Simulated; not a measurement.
# NiAlDy, PBE: a self-consistent calculation at fixed positions

Program: an electronic-structure code (development build), plane waves with its own PAW datasets. The cell is a known structure type with other elements put in, then strained and with its atoms displaced. It was generated, and needn't be a real material.

## Input

Lengths are in Å, energies in eV and positions fractional. Keys for the starting density, mixing and convergence are left out.

```yaml
crystal:
  lattice:
    - [0.030172, 2.971881, 2.93416]
    - [2.882311, 0.025484, 2.938849]
    - [2.904211, 2.998469, 0.003584]
  atoms:
    - { symbol: Ni, position: [0.266463, 0.252712, 0.236459] }
    - { symbol: Al, position: [0.017654, 0.031434, 0.990879] }
    - { symbol: Dy, position: [0.465396, 0.495719, 0.519471] }
kpoints:
  mp_grid: { grid: [5, 5, 5], shift: [0.0, 0.0, 0.5] }
magnetization:
  spin_polarized: false
scf:
  occupations: { method: fermi_dirac }
  lower_state_search: "off"
hamiltonian:
  pseudopotentials: { kind: paw }
  xc: pbe
basis:
  ecutwfc: 420
```

## Result

- Free energy: -16979.1404 eV per cell, -5659.7135 eV per atom (its zero depends on the PAW datasets)
- Energy extrapolated to zero smearing: -16978.7967 eV per cell
- Valence electrons: 41
- k-points at the start of the run: 63
- Spin: not polarised

Electrons near each atom are the smooth valence density's integral over a sphere (radii in Å: Ni 1.38, Al 1.40, Dy 1.40). The spheres may overlap, only waves up to 11 Å⁻¹ are summed, and the values aren't ionic charges.

| Atom | Electrons |
|---|---|
| Ni 1 | 18.15 |
| Al 2 | 2.40 |
| Dy 3 | 18.35 |

Long-wave Fourier components of the smooth valence density, as the integral over the cell of the density times exp(-iG·r), in electrons:

| h k l | d, Å | Re | Im |
|---|---|---|---|
| 1 1 1 | 3.403 | -12.4 | 12.5 |
| 0 0 1 | 3.398 | -11.6 | -12.6 |
| 0 1 0 | 3.364 | -13.1 | -14.9 |
| 1 0 0 | 3.357 | -14.1 | -17.3 |
| 1 0 1 | 2.972 | -0.56 | 1.41 |
| 1 1 0 | 2.935 | -0.87 | 4.46 |
| 0 1 1 | 2.878 | -0.69 | -2.14 |
| 0 1 -1 | 2.089 | 19.6 | 0.28 |
| 2 1 1 | 2.088 | 19.1 | 1.58 |
| 1 1 2 | 2.086 | 19.7 | 0.55 |
| 1 2 1 | 2.058 | 19.4 | 0.82 |
| 1 0 -1 | 2.052 | 18.7 | 1.01 |
| 1 -1 0 | 2.049 | 19.2 | 0.77 |
| 2 1 2 | 1.794 | -7.93 | -10.9 |

This state isn't known to be the ground state. Spin polarisation was switched off, and a magnetic state may lie much lower.
